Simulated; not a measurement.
# SnSiCeAg2, r2SCAN: a self-consistent calculation at fixed positions

Program: an electronic-structure code (development build), plane waves with its own PAW datasets. The cell is a crystal's, with a point defect. It was generated, and needn't be a real material.

## Input

Lengths are in Å, energies in eV and positions fractional. Keys for the starting density, mixing and convergence are left out.

```yaml
crystal:
  lattice:
    - [-0.092981, 4.513136, -0.021284]
    - [4.480661, -0.092981, 0.045523]
    - [2.136816, 2.236738, -5.417427]
  atoms:
    - { symbol: Sn, position: [0.360347, 0.353658, 0.227427] }
    - { symbol: Si, position: [0.646634, 0.629347, 0.745796] }
    - { symbol: Ce, position: [0.962306, 0.96038, 0.02003] }
    - { symbol: Ag, position: [0.733926, 0.220125, 0.512512] }
    - { symbol: Ag, position: [0.236171, 0.726334, 0.487109] }
kpoints:
  mp_grid: { grid: [4, 4, 4], shift: [0.0, 0.5, 0.5] }
magnetization:
  spin_polarized: false
scf:
  occupations: { method: fermi_dirac }
  lower_state_search: standard
hamiltonian:
  pseudopotentials: { kind: paw }
  xc: r2scan
basis:
  ecutwfc: 500
```

## Result

- Free energy: -28476.6086 eV per cell, -5695.3217 eV per atom (its zero depends on the PAW datasets)
- Energy extrapolated to zero smearing: -28476.4894 eV per cell
- Valence electrons: 68
- k-points at the start of the run: 32
- Spin: not polarised

Electrons near each atom are the smooth valence density's integral over a sphere (radii in Å: Sn 1.40, Si 1.40, Ce 1.40, Ag 1.40). The spheres may overlap, only waves up to 11 Å⁻¹ are summed, and the values aren't ionic charges.

| Atom | Electrons |
|---|---|
| Sn 1 | 12.51 |
| Si 2 | 3.32 |
| Ce 3 | 9.22 |
| Ag 4 | 18.23 |
| Ag 5 | 18.25 |

Long-wave Fourier components of the smooth valence density, as its integral over the cell times exp(-iG·r), in electrons:

| h k l | d, Å | Re | Im |
|---|---|---|---|
| 0 0 1 | 5.428 | -23.0 | -9.86 |
| 1 0 1 | 4.178 | -5.74 | 4.66 |
| 0 1 0 | 4.169 | -0.39 | -4.84 |
| 1 0 0 | 4.152 | -1.35 | -4.61 |
| 0 1 1 | 4.110 | -1.82 | 4.68 |
| 1 -1 0 | 3.245 | -11.5 | 1.42 |
| 1 1 1 | 3.114 | -11.7 | -2.23 |
| 0 1 -1 | 2.843 | 7.59 | -3.82 |
| 1 0 2 | 2.835 | 11.4 | 6.73 |
| 1 -1 1 | 2.812 | 28.7 | -9.11 |
| 1 0 -1 | 2.810 | 11.7 | -3.57 |
| 0 1 2 | 2.787 | 3.97 | 5.96 |
| 1 -1 -1 | 2.760 | 28.7 | 5.30 |
| 0 0 2 | 2.714 | 18.6 | -3.01 |

This state isn't known to be the ground state.
